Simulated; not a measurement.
# Ru2O4, PBE0: a self-consistent calculation at fixed positions

Program: an electronic-structure code (development build), plane waves with its own PAW datasets. The cell is strained, with displaced atoms. It was generated, and needn't be a real material.

## Input

Lengths are in Å, energies in eV and positions fractional. Keys for the starting density, mixing and convergence are left out.

```yaml
crystal:
  lattice:
    - [4.421382, -0.039315, -0.058635]
    - [-0.039315, 4.352827, 0.017868]
    - [-0.040539, 0.012353, 2.984603]
  atoms:
    - { symbol: Ru, position: [0.998459, 0.991847, 0.996965], spin: 2.0 }
    - { symbol: Ru, position: [0.500361, 0.488051, 0.500972], spin: 2.0 }
    - { symbol: O, position: [0.293903, 0.30161, 0.979185] }
    - { symbol: O, position: [0.206868, 0.804779, 0.519833] }
    - { symbol: O, position: [0.701314, 0.696007, 0.989122] }
    - { symbol: O, position: [0.80928, 0.200237, 0.484274] }
kpoints:
  mp_grid: { grid: [4, 4, 6], shift: [0, 0, 0] }
magnetization:
  spin_polarized: true
scf:
  occupations: { method: fermi_dirac, width: 0.0647 }
hamiltonian:
  pseudopotentials: { kind: paw }
  xc: pbe0
basis:
  ecutwfc: 420
```

## Result

- Free energy: -14024.5456 eV per cell, -2337.4243 eV per atom (its zero depends on the PAW datasets)
- Energy extrapolated to zero smearing: -14024.5456 eV per cell
- Valence electrons: 56
- k-points at the start of the run: 52
- Spin: collinear
- Total spin moment of the cell: about 0.0 μB

Electrons near each atom are the smooth valence density's integral over a sphere (radii in Å: Ru 1.40, O 0.95). The spheres may overlap, only waves up to 11 Å⁻¹ are summed, and the values aren't ionic charges. The spin moments are the program's own, from other spheres that don't overlap.

| Atom | Electrons | Spin moment, μB |
|---|---|---|
| Ru 1 | 16.40 | -0.93 |
| Ru 2 | 16.25 | 0.97 |
| O 3 | 5.93 | 0.01 |
| O 4 | 5.88 | -0.01 |
| O 5 | 5.92 | -0.04 |
| O 6 | 5.90 | 0.02 |

Long-wave Fourier components of the smooth valence density, as the integral over the cell of the density times exp(-iG·r), in electrons:

| h k l | d, Å | Re | Im |
|---|---|---|---|
| 1 0 0 | 4.420 | 0.31 | -0.08 |
| 0 1 0 | 4.352 | -0.01 | -0.36 |
| 1 -1 0 | 3.129 | 21.3 | -0.85 |
| 1 1 0 | 3.074 | 20.9 | 0.52 |
| 0 0 1 | 2.984 | -0.01 | 1.24 |
| 1 0 -1 | 2.504 | 10.0 | 0.29 |
| 0 1 1 | 2.470 | 9.91 | 0.92 |
| 0 1 -1 | 2.452 | 11.0 | 1.12 |
| 1 0 1 | 2.443 | 11.8 | 0.03 |
| 2 0 0 | 2.210 | 2.31 | 0.49 |
| 1 -1 -1 | 2.186 | 11.6 | -0.65 |
| 0 2 0 | 2.176 | 2.46 | 1.75 |
| 1 1 -1 | 2.155 | -11.8 | 0.54 |
| 1 -1 1 | 2.133 | 12.1 | 0.84 |

This state isn't known to be the ground state.
